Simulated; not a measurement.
# Se3Pb2, r2SCAN: a self-consistent calculation at fixed positions

Program: an electronic-structure code (development build), plane waves with its own PAW datasets. The cell is a known structure type with other elements put in, at an estimated volume. It was generated, and needn't be a real material.

## Input

Lengths are in Å, energies in eV and positions fractional. Keys for the starting density, mixing and convergence are left out.

```yaml
crystal:
  lattice:
    - [0.806102, -3.779435, 0.0]
    - [0.806102, -1.803749, -3.321238]
    - [8.456953, 3.779435, 0.0]
  atoms:
    - { symbol: Se, position: [0.412, 0.794, 0.618] }
    - { symbol: Se, position: [0.588, 0.206, 0.382] }
    - { symbol: Se, position: [0.0, 0.0, 0.0] }
    - { symbol: Pb, position: [0.798, 0.601, 0.197] }
    - { symbol: Pb, position: [0.202, 0.399, 0.803] }
kpoints:
  mp_grid: { grid: [6, 5, 2], shift: [0.0, 0.5, 0.0] }
magnetization:
  spin_polarized: false
scf:
  occupations: { method: fermi_dirac }
  lower_state_search: "off"
hamiltonian:
  pseudopotentials: { kind: paw }
  xc: r2scan
basis:
  ecutwfc: 500
```

## Result

- Free energy: -40276.9278 eV per cell, -8055.3856 eV per atom (its zero depends on the PAW datasets)
- Energy extrapolated to zero smearing: -40276.9024 eV per cell
- Valence electrons: 76
- k-points at the start of the run: 32
- Spin: not polarised

Electrons near each atom are the smooth valence density's integral over a sphere (radii in Å: Se 1.40, Pb 1.40). The spheres may overlap, only waves up to 11 Å⁻¹ are summed, and the values aren't ionic charges.

| Atom | Electrons |
|---|---|
| Se 1 | 15.00 |
| Se 2 | 15.00 |
| Se 3 | 15.18 |
| Pb 4 | 12.04 |
| Pb 5 | 12.04 |

Long-wave Fourier components of the smooth valence density, as its integral over the cell times exp(-iG·r), in electrons:

| h k l | d, Å | Re | Im |
|---|---|---|---|
| 0 0 1 | 8.990 | 1.12 | 0.00 |
| 0 0 2 | 4.495 | -0.45 | 0.00 |
| 0 1 0 | 3.321 | 4.64 | 0.00 |
| 1 0 -1 | 3.321 | 4.66 | 0.00 |
| 1 1 0 | 3.321 | 4.64 | 0.00 |
| 0 1 1 | 3.248 | -3.23 | 0.00 |
| 1 0 0 | 3.248 | -3.22 | 0.00 |
| 1 1 -1 | 3.248 | -3.22 | 0.00 |
| 0 1 -1 | 2.998 | 8.41 | 0.00 |
| 1 0 -2 | 2.998 | 8.43 | 0.00 |
| 1 1 1 | 2.998 | 8.42 | 0.00 |
| 0 0 3 | 2.997 | 11.7 | 0.00 |
| 0 1 2 | 2.844 | 45.3 | 0.00 |
| 1 0 1 | 2.844 | 45.3 | 0.00 |

This state isn't known to be the ground state.
